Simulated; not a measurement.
# Lu2Si2Al, a composed functional: a self-consistent calculation at fixed positions

Program: an electronic-structure code (development build), plane waves with its own PAW datasets. The cell matches entry 1526754 of the Crystallography Open Database, at 1.001 times its volume per atom.

## Input

Lengths are in Å, energies in eV and positions fractional. Keys for the starting density, mixing and convergence are left out.

```yaml
crystal:
  lattice:
    - [0.0, 0.0, 4.00194]
    - [4.208988, -2.831665, 2.00097]
    - [4.208988, 2.831665, -2.00097]
  atoms:
    - { symbol: Lu, position: [0.5, 0.71113, 0.71113] }
    - { symbol: Lu, position: [0.5, 0.28887, 0.28887] }
    - { symbol: Si, position: [0.7893, 0.7107, 0.2893] }
    - { symbol: Si, position: [0.2107, 0.2893, 0.7107] }
    - { symbol: Al, position: [0.0, 0.0, 0.0] }
kpoints:
  mp_grid: { grid: [3, 2, 2], shift: [0, 0, 0] }
magnetization:
  spin_polarized: false
scf:
  occupations: { method: fermi_dirac }
hamiltonian:
  pseudopotentials: { kind: paw }
  xc:
    exchange: hjs_pbesol
    correlation: pbesol
    exx: { coeff: 0.171, omega: 0.161 }
basis:
  ecutwfc: 420
```

## Result

The hybrid ran on the mesh above. Its free energy and density were then corrected to a 6×4×4 mesh, by adding the change that a PBEsol run showed between the two meshes.

- Free energy: -31046.3197 eV per cell, -6209.2639 eV per atom (its zero depends on the PAW datasets)
- Valence electrons: 61
- k-points at the start of the run: 6
- Spin: not polarised

Electrons near each atom are the smooth valence density's integral over a sphere (radii in Å: Lu 1.40, Si 1.40, Al 1.40). The spheres may overlap, only waves up to 11 Å⁻¹ are summed, and the values aren't ionic charges.

| Atom | Electrons |
|---|---|
| Lu 1 | 22.94 |
| Lu 2 | 22.94 |
| Si 3 | 3.55 |
| Si 4 | 3.55 |
| Al 5 | 2.21 |

Long-wave Fourier components of the smooth valence density, as its integral over the cell times exp(-iG·r), in electrons:

| h k l | d, Å | Re | Im |
|---|---|---|---|
| 0 0 1 | 4.699 | -9.76 | 0.00 |
| 0 1 0 | 4.699 | -9.76 | 0.00 |
| 0 1 1 | 4.209 | -30.1 | 0.00 |
| 1 0 -1 | 3.614 | 6.73 | 0.00 |
| 1 1 0 | 3.614 | 6.73 | 0.00 |
| 1 0 0 | 3.268 | -34.6 | 0.00 |
| 1 1 -1 | 3.268 | -34.6 | 0.00 |
| 0 1 -1 | 2.832 | 31.9 | 0.00 |
| 1 0 -2 | 2.581 | 28.0 | 0.00 |
| 1 1 1 | 2.581 | 28.0 | 0.00 |
| 1 2 0 | 2.581 | 28.0 | 0.00 |
| 1 -1 -1 | 2.581 | 28.0 | 0.00 |
| 0 1 2 | 2.514 | 20.2 | 0.00 |
| 0 2 1 | 2.514 | 20.2 | 0.00 |

This state isn't known to be the ground state.
